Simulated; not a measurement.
# Ge4Te4, PBE: a self-consistent calculation at fixed positions

Program: an electronic-structure code (development build), plane waves with its own PAW datasets. The cell matches entry 2108392 of the Crystallography Open Database, at 0.989 times its volume per atom.

## Input

Lengths are in Å, energies in eV and positions fractional. Keys for the starting density, mixing and convergence are left out.

```yaml
crystal:
  lattice:
    - [7.340532, 0.0, 0.0]
    - [0.0, 3.909737, 0.0]
    - [0.0, 0.0, 5.675987]
  atoms:
    - { symbol: Ge, position: [0.0703, 0.25, 0.8267] }
    - { symbol: Ge, position: [0.4297, 0.75, 0.3267] }
    - { symbol: Ge, position: [0.5703, 0.25, 0.6733] }
    - { symbol: Ge, position: [0.9297, 0.75, 0.1733] }
    - { symbol: Te, position: [0.1716, 0.25, 0.37428] }
    - { symbol: Te, position: [0.3284, 0.75, 0.87428] }
    - { symbol: Te, position: [0.6716, 0.25, 0.12572] }
    - { symbol: Te, position: [0.8284, 0.75, 0.62572] }
kpoints:
  mp_grid: { grid: [3, 5, 3], shift: [0.0, 0.0, 0.0] }
magnetization:
  spin_polarized: false
scf:
  occupations: { method: fermi_dirac }
  lower_state_search: "off"
hamiltonian:
  pseudopotentials: { kind: paw }
  xc: pbe
basis:
  ecutwfc: 420
```

## Result

- Free energy: -45097.3292 eV per cell, -5637.1662 eV per atom (its zero depends on the PAW datasets)
- Energy extrapolated to zero smearing: -45097.3154 eV per cell
- Valence electrons: 120
- k-points at the start of the run: 12
- Spin: not polarised

Electrons near each atom are the smooth valence density's integral over a sphere (radii in Å: Ge 1.40, Te 1.40). The spheres may overlap, only waves up to 11 Å⁻¹ are summed, and the values aren't ionic charges.

| Atom | Electrons |
|---|---|
| Ge 1 | 12.97 |
| Ge 2 | 12.97 |
| Ge 3 | 12.97 |
| Ge 4 | 12.97 |
| Te 5 | 14.24 |
| Te 6 | 14.24 |
| Te 7 | 14.24 |
| Te 8 | 14.24 |

Long-wave Fourier components of the smooth valence density, as its integral over the cell times exp(-iG·r), in electrons:

| h k l | d, Å | Re | Im |
|---|---|---|---|
| 1 0 1 | 4.490 | 3.06 | 0.00 |
| 1 0 -1 | 4.490 | 3.06 | 0.00 |
| 2 0 0 | 3.670 | 2.92 | 0.00 |
| 0 1 1 | 3.220 | 7.20 | 0.00 |
| 0 1 -1 | 3.220 | -7.20 | 0.00 |
| 2 0 1 | 3.082 | 4.02 | 0.00 |
| 2 0 -1 | 3.082 | -4.02 | 0.00 |
| 1 1 1 | 2.949 | 15.4 | 0.00 |
| 1 1 -1 | 2.949 | 15.4 | 0.00 |
| 1 -1 1 | 2.949 | -15.4 | 0.00 |
| 1 -1 -1 | 2.949 | -15.4 | 0.00 |
| 0 0 2 | 2.838 | -21.6 | 0.00 |
| 2 1 0 | 2.676 | -55.9 | 0.00 |
| 2 -1 0 | 2.676 | 55.9 | 0.00 |

This state isn't known to be the ground state.
